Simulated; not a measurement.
# Sc2Rh6, PBE: a self-consistent calculation at fixed positions

Program: an electronic-structure code (development build), plane waves with its own PAW datasets. The cell is strained, with displaced atoms. It was generated, and needn't be a real material.

## Input

Lengths are in Å, energies in eV and positions fractional. Keys for the starting density, mixing and convergence are left out.

```yaml
crystal:
  lattice:
    - [3.82481, 0.118179, -3.861946]
    - [0.043449, 3.968782, -0.074731]
    - [3.955083, -0.031282, 3.992219]
  atoms:
    - { symbol: Sc, position: [0.001172, 0.014852, 0.006477] }
    - { symbol: Sc, position: [0.517351, 0.996141, 0.505775] }
    - { symbol: Rh, position: [0.24495, 0.505252, 0.761168] }
    - { symbol: Rh, position: [0.743245, 0.48294, 0.250423] }
    - { symbol: Rh, position: [0.994725, 0.00038, 0.490316] }
    - { symbol: Rh, position: [0.497958, 0.008993, 0.995833] }
    - { symbol: Rh, position: [0.261311, 0.492598, 0.247064] }
    - { symbol: Rh, position: [0.757408, 0.501138, 0.743168] }
kpoints:
  mp_grid: { grid: [4, 5, 3], shift: [0.0, 0.5, 0.0] }
magnetization:
  spin_polarized: false
scf:
  occupations: { method: fermi_dirac }
  lower_state_search: "off"
hamiltonian:
  pseudopotentials: { kind: paw }
  xc: pbe
basis:
  ecutwfc: 420
```

## Result

- Free energy: -42693.5472 eV per cell, -5336.6934 eV per atom (its zero depends on the PAW datasets)
- Energy extrapolated to zero smearing: -42693.4156 eV per cell
- Valence electrons: 124
- k-points at the start of the run: 31
- Spin: not polarised

Electrons near each atom are the smooth valence density's integral over a sphere (radii in Å: Sc 1.40, Rh 1.40). The spheres may overlap, only waves up to 11 Å⁻¹ are summed, and the values aren't ionic charges.

| Atom | Electrons |
|---|---|
| Sc 1 | 9.89 |
| Sc 2 | 9.89 |
| Rh 3 | 16.31 |
| Rh 4 | 16.37 |
| Rh 5 | 16.33 |
| Rh 6 | 16.35 |
| Rh 7 | 16.33 |
| Rh 8 | 16.35 |

Long-wave Fourier components of the smooth valence density, as the integral over the cell of the density times exp(-iG·r), in electrons:

| h k l | d, Å | Re | Im |
|---|---|---|---|
| 0 0 1 | 5.619 | 0.65 | -0.60 |
| 1 0 0 | 5.431 | -0.46 | 1.24 |
| 0 1 0 | 3.966 | -10.2 | -2.77 |
| 1 0 -1 | 3.923 | -10.3 | -3.97 |
| 1 0 1 | 3.888 | -10.2 | -2.48 |
| 1 1 0 | 3.270 | 1.39 | 0.90 |
| 0 1 -1 | 3.257 | 1.72 | -0.93 |
| 0 1 1 | 3.224 | -2.74 | -1.85 |
| 1 -1 0 | 3.140 | -0.52 | 1.02 |
| 1 1 -1 | 2.844 | -8.42 | 4.04 |
| 0 0 2 | 2.810 | -8.20 | 1.06 |
| 1 1 1 | 2.809 | -8.17 | -3.28 |
| 1 -1 1 | 2.745 | -8.10 | -2.86 |
| 1 -1 -1 | 2.737 | -8.10 | 2.86 |

This state isn't known to be the ground state.
